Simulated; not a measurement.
# Cu2GeGaSe4, r2SCAN with spin-orbit coupling: a self-consistent calculation at fixed positions

Program: an electronic-structure code (development build), plane waves with its own PAW datasets. The cell is a crystal's, with a point defect. It was generated, and needn't be a real material.

## Input

Lengths are in Å, energies in eV and positions fractional. Keys for the starting density, mixing and convergence are left out.

```yaml
crystal:
  lattice:
    - [-0.007065, 5.568845, -0.000538]
    - [5.551825, -0.007065, 0.010177]
    - [2.762395, 2.781418, -5.470182]
  atoms:
    - { symbol: Cu, position: [0.00257, 0.001919, 0.008505], spin: 1, spin_axis: [0.41047, 0.4133, -0.81283] }
    - { symbol: Cu, position: [0.756693, 0.255299, 0.486148], spin: 1, spin_axis: [0.41047, 0.4133, -0.81283] }
    - { symbol: Ge, position: [0.505673, 0.504995, 7.7e-05] }
    - { symbol: Ga, position: [0.260478, 0.748211, 0.493801] }
    - { symbol: Se, position: [0.374095, 0.371611, 0.752254] }
    - { symbol: Se, position: [0.629831, 0.112043, 0.259126] }
    - { symbol: Se, position: [0.87321, 0.881496, 0.74837] }
    - { symbol: Se, position: [0.122539, 0.621167, 0.24557] }
kpoints:
  mp_grid: { grid: [4, 4, 4], shift: [0.5, 0.5, 0.0] }
magnetization:
  noncollinear: true
  spin_orbit: true
scf:
  occupations: { method: gaussian, width: 0.1255 }
hamiltonian:
  pseudopotentials: { kind: paw_fr }
  xc: r2scan
basis:
  ecutwfc: 500
```

## Result

- Free energy: -43248.7539 eV per cell, -5406.0942 eV per atom (its zero depends on the PAW datasets)
- Energy extrapolated to zero smearing: -43248.7422 eV per cell
- Valence electrons: 129
- k-points at the start of the run: 64
- Spin: spinor wavefunctions, with every site's spin moment under 0.01 μB

Electrons near each atom are the smooth valence density's integral over a sphere (radii in Å: Cu 1.40, Ge 1.40, Ga 1.40, Se 1.40). The spheres may overlap, only waves up to 11 Å⁻¹ are summed, and the values aren't ionic charges.

| Atom | Electrons |
|---|---|
| Cu 1 | 18.70 |
| Cu 2 | 18.72 |
| Ge 3 | 13.04 |
| Ga 4 | 12.15 |
| Se 5 | 15.21 |
| Se 6 | 15.26 |
| Se 7 | 15.20 |
| Se 8 | 15.24 |

Long-wave Fourier components of the smooth valence density, as its integral over the cell times exp(-iG·r), in electrons:

| h k l | d, Å | Re | Im |
|---|---|---|---|
| 0 0 1 | 5.475 | 0.51 | -2.85 |
| 1 0 1 | 4.964 | 7.23 | -8.36 |
| 1 0 0 | 4.963 | 5.64 | 6.70 |
| 0 1 0 | 4.959 | 5.69 | -5.89 |
| 0 1 1 | 4.944 | 4.93 | 5.89 |
| 1 -1 0 | 3.937 | 0.84 | 2.78 |
| 1 1 1 | 3.927 | 0.64 | -1.23 |
| 1 -1 1 | 3.200 | 50.5 | 45.1 |
| 1 1 0 | 3.195 | 48.2 | 42.6 |
| 1 -1 -1 | 3.192 | 48.5 | -47.1 |
| 1 1 2 | 3.187 | 49.2 | -46.2 |
| 0 1 -1 | 3.055 | 4.70 | 6.82 |
| 1 0 2 | 3.053 | 1.78 | 2.05 |
| 1 0 -1 | 3.052 | 4.27 | -5.14 |

This state isn't known to be the ground state.
